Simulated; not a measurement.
# Mg16O16, PBEsol +U: a self-consistent calculation at fixed positions

Program: an electronic-structure code (development build), plane waves with its own PAW datasets. The cell is a crystal's, with a point defect. It was generated, and needn't be a real material.

## Input

Lengths are in Å, energies in eV and positions fractional. Keys for the starting density, mixing and convergence are left out.

```yaml
crystal:
  lattice:
    - [-4.17458435, 4.17458435, 4.17458435]
    - [4.17458435, -4.17458435, 4.17458435]
    - [4.17458435, 4.17458435, -4.17458435]
  atoms:
    - { symbol: Mg, position: [0.983565158, 0.983565158, 0.0] }
    - { symbol: Mg, position: [0.983565158, 0.25, 0.733565158] }
    - { symbol: Mg, position: [0.0, 0.5, 0.5] }
    - { symbol: Mg, position: [0.0, 0.75, 0.25] }
    - { symbol: Mg, position: [0.25, 0.983565158, 0.733565158] }
    - { symbol: Mg, position: [0.25, 0.25, 0.5] }
    - { symbol: Mg, position: [0.25, 0.516434842, 0.266434842] }
    - { symbol: Mg, position: [0.25, 0.75, 0.0] }
    - { symbol: Mg, position: [0.5, 0.0, 0.5] }
    - { symbol: Mg, position: [0.516434842, 0.25, 0.266434842] }
    - { symbol: Mg, position: [0.516434842, 0.516434842, 0.0] }
    - { symbol: Mg, position: [0.5, 0.75, 0.75] }
    - { symbol: Mg, position: [0.75, 0.0, 0.25] }
    - { symbol: Mg, position: [0.75, 0.25, 0.0] }
    - { symbol: Mg, position: [0.75, 0.5, 0.75] }
    - { symbol: Mg, position: [0.75, 0.75, 0.5] }
    - { symbol: O, position: [0.5, 0.5, 0.5] }
    - { symbol: O, position: [0.5, 0.75, 0.25] }
    - { symbol: O, position: [0.5, 0.0, 0.0] }
    - { symbol: O, position: [0.5, 0.25, 0.75] }
    - { symbol: O, position: [0.75, 0.5, 0.25] }
    - { symbol: O, position: [0.75, 0.75, 0.0] }
    - { symbol: O, position: [0.75, 0.0, 0.75] }
    - { symbol: O, position: [0.75, 0.25, 0.5] }
    - { symbol: O, position: [0.0, 0.5, 0.0] }
    - { symbol: O, position: [0.0, 0.75, 0.75] }
    - { symbol: O, position: [0.0, 0.0, 0.5] }
    - { symbol: O, position: [0.0, 0.25, 0.25] }
    - { symbol: O, position: [0.25, 0.5, 0.75] }
    - { symbol: O, position: [0.25, 0.75, 0.5] }
    - { symbol: O, position: [0.25, 0.0, 0.25] }
    - { symbol: O, position: [0.25, 0.25, 0.0], spin: 1.0 }
kpoints:
  mp_grid: { grid: [3, 3, 3], shift: [0.0, 0.0, 0.0] }
magnetization:
  spin_polarized: true
scf:
  occupations: { method: fermi_dirac }
hamiltonian:
  pseudopotentials: { kind: paw }
  xc: pbesol
  hubbard:
    projectors: all-electron-ortho-atomic
    sites: [{ species: O, l: p, u_eff: 5.61 }]
basis:
  ecutwfc: 420
total_charge: 1
```

## Result

- Free energy: -39601.9325 eV per cell, -1237.5604 eV per atom (its zero depends on the PAW datasets)
- Energy extrapolated to zero smearing: -39601.9325 eV per cell
- Valence electrons: 255
- k-points at the start of the run: 14 (the crystal's symmetry wasn't imposed)
- Spin: collinear

Electrons near each atom are the smooth valence density's integral over a sphere (radii in Å: Mg 1.40, O 0.95). The spheres may overlap, only waves up to 11 Å⁻¹ are summed, and the values aren't ionic charges. The spin moments are the program's own, from other spheres that don't overlap.

| Atom | Electrons | Spin moment, μB |
|---|---|---|
| Mg 1 | 9.83 | 0.00 |
| Mg 2 | 9.86 | 0.00 |
| Mg 3 | 9.82 | 0.00 |
| Mg 4 | 9.82 | 0.00 |
| Mg 5 | 9.86 | 0.00 |
| Mg 6 | 9.81 | 0.00 |
| Mg 7 | 9.86 | 0.00 |
| Mg 8 | 9.81 | 0.00 |
| Mg 9 | 9.82 | 0.00 |
| Mg 10 | 9.86 | 0.00 |
| Mg 11 | 9.83 | 0.00 |
| Mg 12 | 9.82 | 0.00 |
| Mg 13 | 9.82 | 0.00 |
| Mg 14 | 9.81 | 0.00 |
| Mg 15 | 9.82 | 0.00 |
| Mg 16 | 9.81 | 0.00 |
| O 17 | 5.84 | 0.00 |
| O 18 | 5.84 | 0.01 |
| O 19 | 5.84 | 0.00 |
| O 20 | 5.84 | 0.01 |
| O 21 | 5.84 | 0.01 |
| O 22 | 5.89 | 0.00 |
| O 23 | 5.84 | 0.01 |
| O 24 | 5.89 | 0.00 |
| O 25 | 5.84 | 0.00 |
| O 26 | 5.84 | 0.01 |
| O 27 | 5.84 | 0.00 |
| O 28 | 5.84 | 0.01 |
| O 29 | 5.84 | 0.01 |
| O 30 | 5.89 | 0.00 |
| O 31 | 5.84 | 0.01 |
| O 32 | 5.50 | 0.79 |

Long-wave Fourier components of the smooth valence density, as its integral over the cell times exp(-iG·r), in electrons:

| h k l | d, Å | Re | Im |
|---|---|---|---|
| 0 0 1 | 5.904 | -3.89 | 0.00 |
| 0 1 0 | 5.904 | 0.00 | 3.86 |
| 0 1 -1 | 5.904 | 0.00 | 3.86 |
| 1 0 0 | 5.904 | 0.00 | 3.86 |
| 1 0 -1 | 5.904 | 0.00 | 3.86 |
| 1 -1 0 | 5.904 | -3.89 | 0.00 |
| 1 1 -1 | 4.175 | -0.12 | 0.00 |
| 1 -1 1 | 4.175 | -0.09 | 0.00 |
| 1 -1 -1 | 4.175 | -0.09 | 0.00 |
| 0 1 1 | 3.409 | 0.00 | 3.10 |
| 0 1 -2 | 3.409 | 0.00 | 3.10 |
| 0 2 -1 | 3.409 | 3.00 | 0.00 |
| 1 0 1 | 3.409 | 0.00 | 3.10 |
| 1 0 -2 | 3.409 | 0.00 | 3.10 |

This state isn't known to be the ground state.
